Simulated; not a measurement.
# Mo2C3Er2, r2SCAN +U: a self-consistent calculation at fixed positions

Program: an electronic-structure code (development build), plane waves with its own PAW datasets. The cell is strained, with displaced atoms. It was generated, and needn't be a real material.

## Input

Lengths are in Å, energies in eV and positions fractional. Keys for the starting density, mixing and convergence are left out.

```yaml
crystal:
  lattice:
    - [0.046419, 3.390684, 0.102457]
    - [5.877494, -1.614262, -0.00213]
    - [2.04417, -0.133952, -5.163214]
  atoms:
    - { symbol: Mo, position: [0.149661, 0.297882, 0.675015] }
    - { symbol: Mo, position: [0.841968, 0.715058, 0.31296] }
    - { symbol: C, position: [0.994188, 0.994214, 0.992388] }
    - { symbol: Er, position: [0.390764, 0.787678, 0.819394] }
    - { symbol: Er, position: [0.623061, 0.214528, 0.165572] }
    - { symbol: C, position: [0.750987, 0.494716, 0.726122] }
    - { symbol: C, position: [0.236561, 0.501487, 0.273988] }
kpoints:
  mp_grid: { grid: [6, 4, 4], shift: [0.5, 0.5, 0.5] }
magnetization:
  spin_polarized: false
scf:
  occupations: { method: fermi_dirac }
hamiltonian:
  pseudopotentials: { kind: paw }
  xc: r2scan
  hubbard:
    projectors: all-electron-ortho-atomic
    sites:
      - { species: Er, l: f, u: 4.34, j: 0.93 }
      - { species: Mo, l: d, u: 2.68, j: 0.42 }
basis:
  ecutwfc: 500
```

## Result

- Free energy: -34876.0300 eV per cell, -4982.2900 eV per atom (its zero depends on the PAW datasets)
- Energy extrapolated to zero smearing: -34875.9106 eV per cell
- Valence electrons: 84
- k-points at the start of the run: 48
- Spin: not polarised

Electrons near each atom are the smooth valence density's integral over a sphere (radii in Å: Mo 1.40, C 1.06, Er 1.40). The spheres may overlap, only waves up to 11 Å⁻¹ are summed, and the values aren't ionic charges.

| Atom | Electrons |
|---|---|
| Mo 1 | 13.00 |
| Mo 2 | 12.99 |
| C 3 | 4.04 |
| Er 4 | 20.12 |
| Er 5 | 20.13 |
| C 6 | 3.86 |
| C 7 | 3.83 |

Eigenvalues of the Hubbard occupation matrices (for one spin):

- Mo 1 4d: 0.40 0.46 0.49 0.53 0.58
- Mo 2 4d: 0.40 0.47 0.49 0.52 0.60
- Er 4 4f: 0.01 0.80 0.97 0.98 0.99 0.99 1.00
- Er 5 4f: 0.02 0.80 0.96 0.98 0.99 0.99 1.00

Long-wave Fourier components of the smooth valence density, as its integral over the cell times exp(-iG·r), in electrons:

| h k l | d, Å | Re | Im |
|---|---|---|---|
| 0 1 0 | 5.500 | -0.69 | 0.23 |
| 0 0 1 | 5.173 | 10.4 | 0.63 |
| 0 1 1 | 4.714 | -1.86 | -0.88 |
| 1 0 0 | 3.280 | -10.4 | 1.37 |
| 0 1 -1 | 3.230 | 20.0 | -0.61 |
| 1 -1 0 | 3.192 | -11.9 | 1.61 |
| 1 -1 -1 | 2.939 | 7.65 | -0.36 |
| 0 2 1 | 2.902 | -22.9 | -0.45 |
| 1 0 1 | 2.833 | 11.9 | 0.53 |
| 0 1 2 | 2.756 | -26.9 | -2.16 |
| 0 2 0 | 2.750 | -30.0 | 1.61 |
| 1 0 -1 | 2.711 | -32.5 | 2.63 |
| 0 0 2 | 2.586 | -24.8 | -1.84 |
| 1 1 0 | 2.549 | 2.37 | -0.30 |

This state isn't known to be the ground state.
